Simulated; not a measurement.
# Pt4Hg2Se6, a composed functional: a self-consistent calculation at fixed positions

Program: an electronic-structure code (development build), plane waves with its own PAW datasets. The cell is disordered. It was generated, and needn't be a real material.

## Input

Lengths are in Å, energies in eV and positions fractional. Keys for the starting density, mixing and convergence are left out.

```yaml
crystal:
  lattice:
    - [5.617454, 0.734271, -1.276292]
    - [-1.74196, 7.707367, -0.500241]
    - [1.658256, 0.29811, 6.552453]
  atoms:
    - { symbol: Pt, position: [0.115523, 0.466345, 0.258655] }
    - { symbol: Pt, position: [0.815414, 0.768104, 0.210424] }
    - { symbol: Pt, position: [0.832533, 0.915087, 0.69583] }
    - { symbol: Pt, position: [0.118813, 0.233722, 0.847792] }
    - { symbol: Hg, position: [0.009435, 0.567158, 0.701699] }
    - { symbol: Hg, position: [0.493686, 0.627746, 0.535928] }
    - { symbol: Se, position: [0.600581, 0.381365, 0.869711] }
    - { symbol: Se, position: [0.393051, 0.02741, 0.554024] }
    - { symbol: Se, position: [0.806471, 0.243476, 0.506279] }
    - { symbol: Se, position: [0.62419, 0.090198, 0.099952] }
    - { symbol: Se, position: [0.287815, 0.827736, 0.949749] }
    - { symbol: Se, position: [0.120703, 0.086334, 0.229473] }
kpoints:
  mp_grid: { grid: [3, 3, 3], shift: [0.5, 0.0, 0.0] }
magnetization:
  spin_polarized: false
scf:
  occupations: { method: gaussian, width: 0.0132 }
  lower_state_search: "off"
hamiltonian:
  pseudopotentials: { kind: paw }
  xc:
    exchange: { pbe: { weight: 1.0, kappa: 0.473, mu: 0.2657 } }
    correlation: pbe
basis:
  ecutwfc: 420
```

## Result

- Free energy: -110882.9638 eV per cell, -9240.2470 eV per atom (its zero depends on the PAW datasets)
- Energy extrapolated to zero smearing: -110882.9632 eV per cell
- Valence electrons: 208
- k-points at the start of the run: 14
- Spin: not polarised

Electrons near each atom are the smooth valence density's integral over a sphere (radii in Å: Pt 1.40, Hg 1.40, Se 1.40). The spheres may overlap, only waves up to 11 Å⁻¹ are summed, and the values aren't ionic charges.

| Atom | Electrons |
|---|---|
| Pt 1 | 16.53 |
| Pt 2 | 16.49 |
| Pt 3 | 16.54 |
| Pt 4 | 16.57 |
| Hg 5 | 18.45 |
| Hg 6 | 18.43 |
| Se 7 | 14.62 |
| Se 8 | 14.62 |
| Se 9 | 14.64 |
| Se 10 | 14.60 |
| Se 11 | 14.59 |
| Se 12 | 14.64 |

Long-wave Fourier components of the smooth valence density, as the integral over the cell of the density times exp(-iG·r), in electrons:

| h k l | d, Å | Re | Im |
|---|---|---|---|
| 0 1 0 | 7.875 | 8.63 | -4.27 |
| 0 0 1 | 6.746 | -6.70 | 15.4 |
| 1 0 0 | 5.789 | 16.2 | 4.42 |
| 0 1 -1 | 5.311 | 10.5 | 3.06 |
| 0 1 1 | 4.954 | 10.4 | -16.7 |
| 1 -1 0 | 4.838 | -7.19 | 9.35 |
| 1 1 0 | 4.508 | -11.5 | -4.09 |
| 1 0 1 | 4.447 | 1.34 | -15.3 |
| 1 0 -1 | 4.341 | 6.16 | -4.72 |
| 1 -1 1 | 4.056 | 8.99 | -20.4 |
| 0 2 0 | 3.938 | 6.43 | -13.4 |
| 1 -1 -1 | 3.818 | -6.73 | -6.66 |
| 1 1 -1 | 3.785 | -2.80 | -3.12 |
| 1 1 1 | 3.712 | 4.44 | 21.7 |

This state isn't known to be the ground state.
